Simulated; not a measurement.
# Si2Ga2Ca2, PBE: a self-consistent calculation at fixed positions

Program: an electronic-structure code (development build), plane waves with its own PAW datasets. The cell is a known structure type with other elements put in, at an estimated volume. It was generated, and needn't be a real material.

## Input

Lengths are in Å, energies in eV and positions fractional. Keys for the starting density, mixing and convergence are left out.

```yaml
crystal:
  lattice:
    - [4.318171, 0.0, 0.0]
    - [0.0, 4.318171, 0.0]
    - [0.0, 0.0, 7.37654]
  atoms:
    - { symbol: Si, position: [0.25, 0.25, 0.7118] }
    - { symbol: Si, position: [0.75, 0.75, 0.2882] }
    - { symbol: Ga, position: [0.75, 0.25, 0.5] }
    - { symbol: Ga, position: [0.25, 0.75, 0.5] }
    - { symbol: Ca, position: [0.25, 0.25, 0.1636] }
    - { symbol: Ca, position: [0.75, 0.75, 0.8364] }
kpoints:
  mp_grid: { grid: [4, 4, 3], shift: [0.0, 0.0, 0.0] }
magnetization:
  spin_polarized: false
scf:
  occupations: { method: fermi_dirac, width: 0.0611 }
  lower_state_search: "off"
hamiltonian:
  pseudopotentials: { kind: paw }
  xc: pbe
basis:
  ecutwfc: 420
```

## Result

- Free energy: -12473.0463 eV per cell, -2078.8410 eV per atom (its zero depends on the PAW datasets)
- Energy extrapolated to zero smearing: -12473.0165 eV per cell
- Valence electrons: 54
- k-points at the start of the run: 12
- Spin: not polarised

Electrons near each atom are the smooth valence density's integral over a sphere (radii in Å: Si 1.40, Ga 1.40, Ca 1.40). The spheres may overlap, only waves up to 11 Å⁻¹ are summed, and the values aren't ionic charges.

| Atom | Electrons |
|---|---|
| Si 1 | 3.21 |
| Si 2 | 3.21 |
| Ga 3 | 12.03 |
| Ga 4 | 12.03 |
| Ca 5 | 8.42 |
| Ca 6 | 8.42 |

Long-wave Fourier components of the smooth valence density, as its integral over the cell times exp(-iG·r), in electrons:

| h k l | d, Å | Re | Im |
|---|---|---|---|
| 0 0 1 | 7.377 | -16.6 | 0.00 |
| 0 1 1 | 3.727 | -7.71 | 0.00 |
| 0 1 -1 | 3.727 | 7.71 | 0.00 |
| 1 0 1 | 3.727 | -7.71 | 0.00 |
| 1 0 -1 | 3.727 | 7.71 | 0.00 |
| 0 0 2 | 3.688 | 10.8 | 0.00 |
| 1 1 0 | 3.053 | 4.81 | 0.00 |
| 1 -1 0 | 3.053 | -4.81 | 0.00 |
| 1 1 1 | 2.821 | -22.7 | 0.00 |
| 1 1 -1 | 2.821 | -22.7 | 0.00 |
| 1 -1 1 | 2.821 | 22.7 | 0.00 |
| 1 -1 -1 | 2.821 | 22.7 | 0.00 |
| 0 1 2 | 2.804 | -10.1 | 0.00 |
| 0 1 -2 | 2.804 | 10.1 | 0.00 |

This state isn't known to be the ground state.
